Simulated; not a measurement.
# HoSe, PBE: a self-consistent calculation at fixed positions

Program: an electronic-structure code (development build), plane waves with its own PAW datasets. The cell is a known structure type with other elements put in, then strained and with its atoms displaced. It was generated, and needn't be a real material.

## Input

Lengths are in Å, energies in eV and positions fractional. Keys for the starting density, mixing and convergence are left out.

```yaml
crystal:
  lattice:
    - [0.061105, 3.065503, 3.034853]
    - [3.145718, 0.087504, 3.008454]
    - [3.1868, 3.080186, 0.046422]
  atoms:
    - { symbol: Ho, position: [0.00927, 0.017996, 0.984945] }
    - { symbol: Se, position: [0.469578, 0.508219, 0.507159] }
kpoints:
  mp_grid: { grid: [5, 5, 5], shift: [0.5, 0.5, 0.0] }
magnetization:
  spin_polarized: false
scf:
  occupations: { method: fermi_dirac }
  lower_state_search: "off"
hamiltonian:
  pseudopotentials: { kind: paw }
  xc: pbe
basis:
  ecutwfc: 420
```

## Result

- Free energy: -16789.9830 eV per cell, -8394.9915 eV per atom (its zero depends on the PAW datasets)
- Energy extrapolated to zero smearing: -16789.6315 eV per cell
- Valence electrons: 37
- k-points at the start of the run: 63
- Spin: not polarised

Electrons near each atom are the smooth valence density's integral over a sphere (radii in Å: Ho 1.40, Se 1.40). The spheres may overlap, only waves up to 11 Å⁻¹ are summed, and the values aren't ionic charges.

| Atom | Electrons |
|---|---|
| Ho 1 | 18.91 |
| Se 2 | 15.11 |

Long-wave Fourier components of the smooth valence density, as its integral over the cell times exp(-iG·r), in electrons:

| h k l | d, Å | Re | Im |
|---|---|---|---|
| 1 1 1 | 3.600 | 3.00 | -2.33 |
| 0 0 1 | 3.526 | 2.91 | 1.97 |
| 1 0 0 | 3.507 | 3.16 | -3.17 |
| 0 1 0 | 3.465 | 2.87 | -1.07 |
| 0 1 1 | 3.134 | 25.2 | -1.35 |
| 1 0 1 | 3.027 | 24.6 | 2.10 |
| 1 1 0 | 2.998 | 24.2 | -0.80 |
| 1 1 2 | 2.214 | 19.2 | 0.62 |
| 1 2 1 | 2.173 | 18.6 | -1.60 |
| 1 0 -1 | 2.160 | 18.4 | 0.38 |
| 2 1 1 | 2.156 | 18.2 | 0.96 |
| 1 -1 0 | 2.142 | 18.3 | 2.56 |
| 0 1 -1 | 2.105 | 18.0 | -2.13 |
| 1 2 2 | 1.901 | 1.58 | -0.85 |

This state isn't known to be the ground state.
